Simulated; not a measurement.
# Al8O23PLa8, r2SCAN: a self-consistent calculation at fixed positions

Program: an electronic-structure code (development build), plane waves with its own PAW datasets. The cell is a crystal's, with a point defect. It was generated, and needn't be a real material.

## Input

Lengths are in Å, energies in eV and positions fractional. Keys for the starting density, mixing and convergence are left out.

```yaml
crystal:
  lattice:
    - [7.52316174, 0.0, 0.0]
    - [0.0, 7.52316174, 0.0]
    - [0.0, 0.0, 7.52316174]
  atoms:
    - { symbol: Al, position: [0.0, 0.0, 0.0] }
    - { symbol: Al, position: [0.0, 0.0, 0.5] }
    - { symbol: Al, position: [0.0, 0.5, 0.0] }
    - { symbol: Al, position: [0.0, 0.5, 0.5] }
    - { symbol: Al, position: [0.5, 0.0, 0.0] }
    - { symbol: Al, position: [0.5, 0.0, 0.5] }
    - { symbol: Al, position: [0.5, 0.5, 0.006435444] }
    - { symbol: Al, position: [0.5, 0.5, 0.493564556] }
    - { symbol: O, position: [0.25, 0.0, 0.0] }
    - { symbol: O, position: [0.25, 0.0, 0.5] }
    - { symbol: O, position: [0.25, 0.5, 0.0] }
    - { symbol: O, position: [0.25, 0.5, 0.5] }
    - { symbol: O, position: [0.75, 0.0, 0.0] }
    - { symbol: O, position: [0.75, 0.0, 0.5] }
    - { symbol: O, position: [0.75, 0.5, 0.0] }
    - { symbol: O, position: [0.75, 0.5, 0.5] }
    - { symbol: O, position: [0.0, 0.25, 0.0] }
    - { symbol: O, position: [0.0, 0.25, 0.5] }
    - { symbol: O, position: [0.0, 0.75, 0.0] }
    - { symbol: O, position: [0.0, 0.75, 0.5] }
    - { symbol: O, position: [0.5, 0.25, 0.0] }
    - { symbol: O, position: [0.5, 0.25, 0.5] }
    - { symbol: O, position: [0.5, 0.75, 0.0] }
    - { symbol: O, position: [0.5, 0.75, 0.5] }
    - { symbol: O, position: [0.0, 0.0, 0.25] }
    - { symbol: O, position: [0.0, 0.0, 0.75] }
    - { symbol: O, position: [0.0, 0.5, 0.25] }
    - { symbol: O, position: [0.0, 0.5, 0.75] }
    - { symbol: O, position: [0.5, 0.0, 0.25] }
    - { symbol: O, position: [0.5, 0.0, 0.75] }
    - { symbol: O, position: [0.5, 0.5, 0.25] }
    - { symbol: P, position: [0.5, 0.5, 0.75] }
    - { symbol: La, position: [0.25, 0.25, 0.25] }
    - { symbol: La, position: [0.25, 0.25, 0.75] }
    - { symbol: La, position: [0.25, 0.75, 0.25] }
    - { symbol: La, position: [0.25, 0.75, 0.75] }
    - { symbol: La, position: [0.75, 0.25, 0.25] }
    - { symbol: La, position: [0.75, 0.25, 0.75] }
    - { symbol: La, position: [0.75, 0.75, 0.25] }
    - { symbol: La, position: [0.75, 0.75, 0.75] }
kpoints:
  mp_grid: { grid: [3, 3, 3], shift: [0.5, 0.5, 0.5] }
magnetization:
  spin_polarized: true
  initial_magnetization: 1.0
scf:
  occupations: { method: fermi_dirac, width: 0.0189 }
hamiltonian:
  pseudopotentials: { kind: paw }
  xc: r2scan
basis:
  ecutwfc: 500
```

## Result

- Free energy: -68348.8570 eV per cell, -1708.7214 eV per atom (its zero depends on the PAW datasets)
- Energy extrapolated to zero smearing: -68348.8569 eV per cell
- Valence electrons: 255
- k-points at the start of the run: 14 (the crystal's symmetry wasn't imposed)
- Spin: collinear

Electrons near each atom are the smooth valence density's integral over a sphere (radii in Å: Al 1.40, O 0.95, P 1.39, La 1.40). The spheres may overlap, only waves up to 11 Å⁻¹ are summed, and the values aren't ionic charges. The spin moments are the program's own, from other spheres that don't overlap.

| Atom | Electrons | Spin moment, μB |
|---|---|---|
| Al 1 | 4.22 | 0.00 |
| Al 2 | 4.22 | 0.00 |
| Al 3 | 4.22 | 0.00 |
| Al 4 | 4.22 | 0.00 |
| Al 5 | 4.22 | 0.00 |
| Al 6 | 4.22 | 0.00 |
| Al 7 | 4.62 | 0.00 |
| Al 8 | 4.62 | 0.00 |
| O 9 | 5.86 | 0.00 |
| O 10 | 5.86 | 0.00 |
| O 11 | 5.86 | -0.03 |
| O 12 | 5.86 | -0.03 |
| O 13 | 5.86 | 0.00 |
| O 14 | 5.86 | 0.00 |
| O 15 | 5.86 | -0.03 |
| O 16 | 5.86 | -0.03 |
| O 17 | 5.86 | 0.00 |
| O 18 | 5.86 | 0.00 |
| O 19 | 5.86 | 0.00 |
| O 20 | 5.86 | 0.00 |
| O 21 | 5.86 | -0.03 |
| O 22 | 5.86 | -0.03 |
| O 23 | 5.86 | -0.03 |
| O 24 | 5.86 | -0.03 |
| O 25 | 5.86 | 0.00 |
| O 26 | 5.86 | -0.03 |
| O 27 | 5.86 | -0.01 |
| O 28 | 5.86 | 0.00 |
| O 29 | 5.86 | -0.01 |
| O 30 | 5.86 | 0.00 |
| O 31 | 5.90 | 0.00 |
| P 32 | 5.69 | -0.19 |
| La 33 | 8.17 | 0.00 |
| La 34 | 8.24 | -0.06 |
| La 35 | 8.17 | 0.00 |
| La 36 | 8.27 | 0.00 |
| La 37 | 8.17 | 0.00 |
| La 38 | 8.27 | 0.00 |
| La 39 | 8.17 | 0.00 |
| La 40 | 8.24 | -0.06 |

Long-wave Fourier components of the smooth valence density, as its integral over the cell times exp(-iG·r), in electrons:

| h k l | d, Å | Re | Im |
|---|---|---|---|
| 0 0 1 | 7.523 | 0.00 | -1.52 |
| 0 1 0 | 7.523 | 1.43 | 0.00 |
| 1 0 0 | 7.523 | 1.43 | 0.00 |
| 0 1 1 | 5.320 | 0.00 | 1.88 |
| 0 1 -1 | 5.320 | 0.00 | -1.88 |
| 1 0 1 | 5.320 | 0.00 | 1.88 |
| 1 0 -1 | 5.320 | 0.00 | -1.88 |
| 1 1 0 | 5.320 | -1.66 | 0.00 |
| 1 -1 0 | 5.320 | -1.78 | 0.00 |
| 1 1 1 | 4.343 | 0.00 | -2.02 |
| 1 1 -1 | 4.343 | 0.00 | 2.02 |
| 1 -1 1 | 4.343 | 0.00 | -2.17 |
| 1 -1 -1 | 4.343 | 0.00 | 2.17 |
| 0 0 2 | 3.762 | 6.55 | 0.00 |

This state isn't known to be the ground state.
